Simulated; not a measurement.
# Si6Ru6Er3, PBE: a self-consistent calculation at fixed positions

Program: an electronic-structure code (development build), plane waves with its own PAW datasets. The cell is a slab in vacuum. It was generated, and needn't be a real material.

## Input

Lengths are in Å, energies in eV and positions fractional. Keys for the starting density, mixing and convergence are left out.

```yaml
crystal:
  lattice:
    - [4.068042, 0.0, 0.0]
    - [-0.018894, 4.023332, 0.0]
    - [0.0, 0.0, 26.019088]
  atoms:
    - { symbol: Si, position: [0.648522, 0.661519, 0.113356] }
    - { symbol: Si, position: [0.229302, 0.202722, 0.301646] }
    - { symbol: Si, position: [0.650681, 0.631957, 0.489154] }
    - { symbol: Si, position: [0.645617, 0.628836, 0.023909] }
    - { symbol: Si, position: [0.188172, 0.215708, 0.218302] }
    - { symbol: Si, position: [0.694039, 0.668463, 0.412489] }
    - { symbol: Ru, position: [0.182476, 0.667521, 0.167581] }
    - { symbol: Ru, position: [0.690485, 0.142787, 0.354842] }
    - { symbol: Ru, position: [0.222859, 0.607335, 0.541725] }
    - { symbol: Ru, position: [0.666854, 0.185987, 0.172799] }
    - { symbol: Ru, position: [0.19604, 0.674082, 0.355322] }
    - { symbol: Ru, position: [0.695493, 0.103533, 0.53642] }
    - { symbol: Er, position: [0.185629, 0.188702, 0.068484] }
    - { symbol: Er, position: [0.678268, 0.65683, 0.260083] }
    - { symbol: Er, position: [0.247383, 0.13801, 0.442823] }
kpoints:
  mp_grid: { grid: [5, 5, 1], shift: [0.0, 0.5, 0.0] }
magnetization:
  spin_polarized: false
scf:
  occupations: { method: fermi_dirac }
  lower_state_search: "off"
hamiltonian:
  pseudopotentials: { kind: paw }
  xc: pbe
basis:
  ecutwfc: 420
```

## Result

- Free energy: -75347.6596 eV per cell, -5023.1773 eV per atom (its zero depends on the PAW datasets)
- Energy extrapolated to zero smearing: -75346.7076 eV per cell
- Valence electrons: 186
- k-points at the start of the run: 13
- Spin: not polarised

Electrons near each atom are the smooth valence density's integral over a sphere (radii in Å: Si 1.40, Ru 1.40, Er 1.40). The spheres may overlap, only waves up to 11 Å⁻¹ are summed, and the values aren't ionic charges.

| Atom | Electrons |
|---|---|
| Si 1 | 3.78 |
| Si 2 | 4.04 |
| Si 3 | 4.44 |
| Si 4 | 3.12 |
| Si 5 | 4.31 |
| Si 6 | 4.09 |
| Ru 7 | 15.42 |
| Ru 8 | 15.35 |
| Ru 9 | 15.04 |
| Ru 10 | 15.40 |
| Ru 11 | 15.34 |
| Ru 12 | 15.10 |
| Er 13 | 19.98 |
| Er 14 | 20.10 |
| Er 15 | 20.14 |

Long-wave Fourier components of the smooth valence density, as its integral over the cell times exp(-iG·r), in electrons:

| h k l | d, Å | Re | Im |
|---|---|---|---|
| 0 0 1 | 26.019 | -37.9 | -96.9 |
| 0 0 2 | 13.009 | 14.9 | -10.3 |
| 0 0 3 | 8.673 | -25.7 | -11.4 |
| 0 0 4 | 6.505 | 1.30 | -16.4 |
| 0 0 5 | 5.204 | -1.90 | 17.5 |
| 0 0 6 | 4.337 | 3.49 | -33.4 |
| 1 0 0 | 4.068 | -7.40 | -15.8 |
| 0 1 0 | 4.023 | 5.09 | -11.2 |
| 1 0 1 | 4.019 | 9.48 | 6.49 |
| 1 0 -1 | 4.019 | 6.38 | -5.37 |
| 0 1 1 | 3.976 | -4.62 | -1.40 |
| 0 1 -1 | 3.976 | -7.83 | -6.65 |
| 1 0 2 | 3.883 | 3.81 | -35.0 |
| 1 0 -2 | 3.883 | 10.8 | -26.8 |

This state isn't known to be the ground state.
